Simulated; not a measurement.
# Bi2Te2Se, r2SCAN with spin-orbit coupling: a self-consistent calculation at fixed positions

Program: an electronic-structure code (development build), plane waves with its own PAW datasets. The cell is a known structure type with other elements put in, at an estimated volume. It was generated, and needn't be a real material.

## Input

Lengths are in Å, energies in eV and positions fractional. Keys for the starting density, mixing and convergence are left out.

```yaml
crystal:
  lattice:
    - [0.923904, -4.315138, 0.0]
    - [0.923904, -2.05866, -3.79241]
    - [9.615083, 4.315138, 0.0]
  atoms:
    - { symbol: Bi, position: [0.784, 0.608, 0.176] }
    - { symbol: Bi, position: [0.216, 0.392, 0.824] }
    - { symbol: Te, position: [0.576, 0.212, 0.364] }
    - { symbol: Te, position: [0.424, 0.788, 0.636] }
    - { symbol: Se, position: [0.0, 0.0, 0.0] }
kpoints:
  mp_grid: { grid: [5, 5, 2], shift: [0.5, 0.0, 0.5] }
magnetization:
  noncollinear: true
  spin_orbit: true
scf:
  occupations: { method: fermi_dirac, width: 0.0885 }
hamiltonian:
  pseudopotentials: { kind: paw_fr }
  xc: r2scan
basis:
  ecutwfc: 500
```

## Result

- Free energy: -44197.5960 eV per cell, -8839.5192 eV per atom (its zero depends on the PAW datasets)
- Energy extrapolated to zero smearing: -44197.5923 eV per cell
- Valence electrons: 78
- k-points at the start of the run: 15
- Spin: spinor wavefunctions, with every site's spin moment under 0.01 μB

Electrons near each atom are the smooth valence density's integral over a sphere (radii in Å: Bi 1.40, Te 1.40, Se 1.40). The spheres may overlap, only waves up to 11 Å⁻¹ are summed, and the values aren't ionic charges.

| Atom | Electrons |
|---|---|
| Bi 1 | 12.67 |
| Bi 2 | 12.67 |
| Te 3 | 13.98 |
| Te 4 | 13.98 |
| Se 5 | 14.95 |

Long-wave Fourier components of the smooth valence density, as its integral over the cell times exp(-iG·r), in electrons:

| h k l | d, Å | Re | Im |
|---|---|---|---|
| 0 0 1 | 10.226 | 8.04 | 0.00 |
| 0 0 2 | 5.113 | -3.64 | 0.00 |
| 1 0 -1 | 3.792 | 2.60 | 0.00 |
| 1 1 0 | 3.792 | 2.60 | 0.00 |
| 0 1 0 | 3.792 | 2.60 | 0.00 |
| 1 0 0 | 3.708 | -3.22 | 0.00 |
| 1 1 -1 | 3.708 | -3.22 | 0.00 |
| 0 1 1 | 3.708 | -3.22 | 0.00 |
| 0 1 -1 | 3.421 | 7.63 | 0.00 |
| 1 0 -2 | 3.421 | 7.63 | 0.00 |
| 1 1 1 | 3.421 | 7.63 | 0.00 |
| 0 0 3 | 3.409 | 11.7 | 0.00 |
| 1 0 1 | 3.244 | 46.5 | 0.00 |
| 1 1 -2 | 3.244 | 46.5 | 0.00 |

This state isn't known to be the ground state.
